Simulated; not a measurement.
# SnAs2S6Rb2, r2SCAN: a self-consistent calculation at fixed positions

Program: an electronic-structure code (development build), plane waves with its own PAW datasets. The cell is disordered. It was generated, and needn't be a real material.

## Input

Lengths are in Å, energies in eV and positions fractional. Keys for the starting density, mixing and convergence are left out.

```yaml
crystal:
  lattice:
    - [6.14239, -0.127159, -0.208853]
    - [0.706763, 6.858714, -0.422063]
    - [-0.548332, -0.506354, 7.28459]
  atoms:
    - { symbol: Sn, position: [0.664661, 0.6002, 0.262328] }
    - { symbol: As, position: [0.36056, 0.327786, 0.328215] }
    - { symbol: As, position: [0.312116, 0.566235, 0.884856] }
    - { symbol: S, position: [0.101793, 0.257275, 0.904848] }
    - { symbol: S, position: [0.100344, 0.617741, 0.193081] }
    - { symbol: S, position: [0.409417, 0.941857, 0.339181] }
    - { symbol: S, position: [0.718429, 0.410439, 0.908161] }
    - { symbol: S, position: [0.214734, 0.039353, 0.623812] }
    - { symbol: S, position: [0.302068, 0.944421, 0.994253] }
    - { symbol: Rb, position: [0.718074, 0.831593, 0.726064] }
    - { symbol: Rb, position: [0.875107, 0.10341, 0.249011] }
kpoints:
  mp_grid: { grid: [3, 3, 3], shift: [0.0, 0.5, 0.0] }
magnetization:
  spin_polarized: false
scf:
  occupations: { method: gaussian, width: 0.0165 }
  lower_state_search: "off"
hamiltonian:
  pseudopotentials: { kind: paw }
  xc: r2scan
basis:
  ecutwfc: 500
```

## Result

- Free energy: -27758.1220 eV per cell, -2523.4656 eV per atom (its zero depends on the PAW datasets)
- Energy extrapolated to zero smearing: -27758.1220 eV per cell
- Valence electrons: 98
- k-points at the start of the run: 14
- Spin: not polarised

Electrons near each atom are the smooth valence density's integral over a sphere (radii in Å: Sn 1.40, As 1.40, S 1.32, Rb 1.40). The spheres may overlap, only waves up to 11 Å⁻¹ are summed, and the values aren't ionic charges.

| Atom | Electrons |
|---|---|
| Sn 1 | 12.06 |
| As 2 | 13.68 |
| As 3 | 13.68 |
| S 4 | 5.10 |
| S 5 | 5.13 |
| S 6 | 5.18 |
| S 7 | 5.14 |
| S 8 | 5.06 |
| S 9 | 5.09 |
| Rb 10 | 7.46 |
| Rb 11 | 7.49 |

Long-wave Fourier components of the smooth valence density, as the integral over the cell of the density times exp(-iG·r), in electrons:

| h k l | d, Å | Re | Im |
|---|---|---|---|
| 0 0 1 | 7.219 | 10.9 | -15.2 |
| 0 1 0 | 6.826 | -13.0 | 0.53 |
| 1 0 0 | 6.097 | -13.8 | -13.5 |
| 0 1 -1 | 5.315 | -3.91 | -0.63 |
| 1 0 -1 | 4.898 | -0.61 | -10.5 |
| 1 1 0 | 4.714 | 0.42 | -1.97 |
| 0 1 1 | 4.668 | -18.3 | 9.50 |
| 1 0 1 | 4.450 | 8.41 | 0.71 |
| 1 -1 0 | 4.396 | 18.4 | 6.56 |
| 1 1 -1 | 4.282 | 10.6 | -3.71 |
| 1 -1 1 | 3.777 | -19.0 | 0.70 |
| 1 -1 -1 | 3.733 | 0.88 | 16.4 |
| 1 1 1 | 3.680 | 10.1 | 1.07 |
| 0 0 2 | 3.610 | -22.0 | 23.9 |

This state isn't known to be the ground state.
